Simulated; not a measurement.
# Gd4In2Ge4, PBE: a self-consistent calculation at fixed positions

Program: an electronic-structure code (development build), plane waves with its own PAW datasets. The cell is strained, with displaced atoms. It was generated, and needn't be a real material.

## Input

Lengths are in Å, energies in eV and positions fractional. Keys for the starting density, mixing and convergence are left out.

```yaml
crystal:
  lattice:
    - [7.650124, 0.045263, 0.083164]
    - [0.045263, 6.873175, 0.092568]
    - [0.047927, 0.053346, 4.111655]
  atoms:
    - { symbol: Gd, position: [0.182047, 0.683808, 0.472059] }
    - { symbol: Gd, position: [0.310327, 0.175047, 0.492677] }
    - { symbol: Gd, position: [0.805924, 0.319482, 0.49344] }
    - { symbol: Gd, position: [0.668498, 0.832018, 0.490668] }
    - { symbol: In, position: [0.987794, 0.99099, 0.985773] }
    - { symbol: In, position: [0.481494, 0.50305, 0.980689] }
    - { symbol: Ge, position: [0.385543, 0.887676, 0.985826] }
    - { symbol: Ge, position: [0.123734, 0.374159, 0.034366] }
    - { symbol: Ge, position: [0.603413, 0.114255, 0.971142] }
    - { symbol: Ge, position: [0.87374, 0.631893, 0.990117] }
kpoints:
  mp_grid: { grid: [3, 3, 5], shift: [0.5, 0.5, 0.5] }
magnetization:
  spin_polarized: false
scf:
  occupations: { method: fermi_dirac }
  lower_state_search: "off"
hamiltonian:
  pseudopotentials: { kind: paw }
  xc: pbe
basis:
  ecutwfc: 420
```

## Result

- Free energy: -65682.5401 eV per cell, -6568.2540 eV per atom (its zero depends on the PAW datasets)
- Energy extrapolated to zero smearing: -65680.9002 eV per cell
- Valence electrons: 154
- k-points at the start of the run: 23
- Spin: not polarised

Electrons near each atom are the smooth valence density's integral over a sphere (radii in Å: Gd 1.40, In 1.40, Ge 1.40). The spheres may overlap, only waves up to 11 Å⁻¹ are summed, and the values aren't ionic charges.

| Atom | Electrons |
|---|---|
| Gd 1 | 15.94 |
| Gd 2 | 16.00 |
| Gd 3 | 15.90 |
| Gd 4 | 15.97 |
| In 5 | 11.56 |
| In 6 | 11.55 |
| Ge 7 | 13.28 |
| Ge 8 | 13.12 |
| Ge 9 | 13.27 |
| Ge 10 | 13.11 |

Long-wave Fourier components of the smooth valence density, as its integral over the cell times exp(-iG·r), in electrons:

| h k l | d, Å | Re | Im |
|---|---|---|---|
| 1 0 0 | 7.648 | -3.39 | -1.50 |
| 0 1 0 | 6.871 | 3.65 | 0.90 |
| 1 1 0 | 5.142 | -16.7 | 1.84 |
| 1 -1 0 | 5.081 | -14.6 | 0.78 |
| 0 0 1 | 4.110 | 11.1 | -0.91 |
| 2 0 0 | 3.824 | -11.3 | 0.33 |
| 1 0 1 | 3.654 | -4.07 | -4.74 |
| 1 0 -1 | 3.587 | 3.85 | 3.67 |
| 0 1 1 | 3.568 | 0.07 | 4.93 |
| 0 1 -1 | 3.487 | -0.08 | -2.11 |
| 0 2 0 | 3.436 | -9.43 | 1.52 |
| 2 1 0 | 3.359 | 5.18 | 1.77 |
| 2 -1 0 | 3.325 | 1.42 | -3.67 |
| 1 1 1 | 3.266 | -0.41 | 4.83 |

This state isn't known to be the ground state.
